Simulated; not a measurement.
# PSc, PBE: a self-consistent calculation at fixed positions

Program: an electronic-structure code (development build), plane waves with its own PAW datasets. The cell is disordered. It was generated, and needn't be a real material.

## Input

Lengths are in Å, energies in eV and positions fractional. Keys for the starting density, mixing and convergence are left out.

```yaml
crystal:
  lattice:
    - [3.538422, -0.007361, -0.428065]
    - [0.204826, 3.406537, 0.296625]
    - [0.086091, 0.355758, 3.30733]
  atoms:
    - { symbol: P, position: [0.971027, 0.320877, 0.96218] }
    - { symbol: Sc, position: [0.411057, 0.715145, 0.426157] }
kpoints:
  mp_grid: { grid: [5, 5, 6], shift: [0.5, 0.0, 0.0] }
magnetization:
  spin_polarized: false
scf:
  occupations: { method: fermi_dirac }
  lower_state_search: "off"
hamiltonian:
  pseudopotentials: { kind: paw }
  xc: pbe
basis:
  ecutwfc: 420
```

## Result

- Free energy: -2893.4227 eV per cell, -1446.7113 eV per atom (its zero depends on the PAW datasets)
- Energy extrapolated to zero smearing: -2893.4083 eV per cell
- Valence electrons: 16
- k-points at the start of the run: 76
- Spin: not polarised

Electrons near each atom are the smooth valence density's integral over a sphere (radii in Å: P 1.39, Sc 1.40). The spheres may overlap, only waves up to 11 Å⁻¹ are summed, and the values aren't ionic charges.

| Atom | Electrons |
|---|---|
| P 1 | 4.50 |
| Sc 2 | 9.52 |

Long-wave Fourier components of the smooth valence density, as the integral over the cell of the density times exp(-iG·r), in electrons:

| h k l | d, Å | Re | Im |
|---|---|---|---|
| 1 0 0 | 3.541 | -3.58 | -3.38 |
| 0 1 0 | 3.353 | -2.54 | 4.67 |
| 0 0 1 | 3.246 | -3.88 | -2.50 |
| 0 1 1 | 2.607 | 3.27 | -5.58 |
| 1 0 -1 | 2.529 | 6.50 | 0.44 |
| 1 1 0 | 2.520 | 3.50 | -4.87 |
| 1 -1 0 | 2.357 | -2.11 | 5.35 |
| 1 0 1 | 2.276 | 3.05 | 4.34 |
| 1 -1 -1 | 2.132 | -0.74 | -3.98 |
| 0 1 -1 | 2.130 | -1.33 | -4.61 |
| 1 1 1 | 2.067 | -4.06 | 1.06 |
| 1 1 -1 | 1.922 | -1.25 | 3.60 |
| 2 0 0 | 1.770 | 1.43 | 2.99 |
| 1 -1 1 | 1.741 | 2.48 | -2.39 |

This state isn't known to be the ground state.
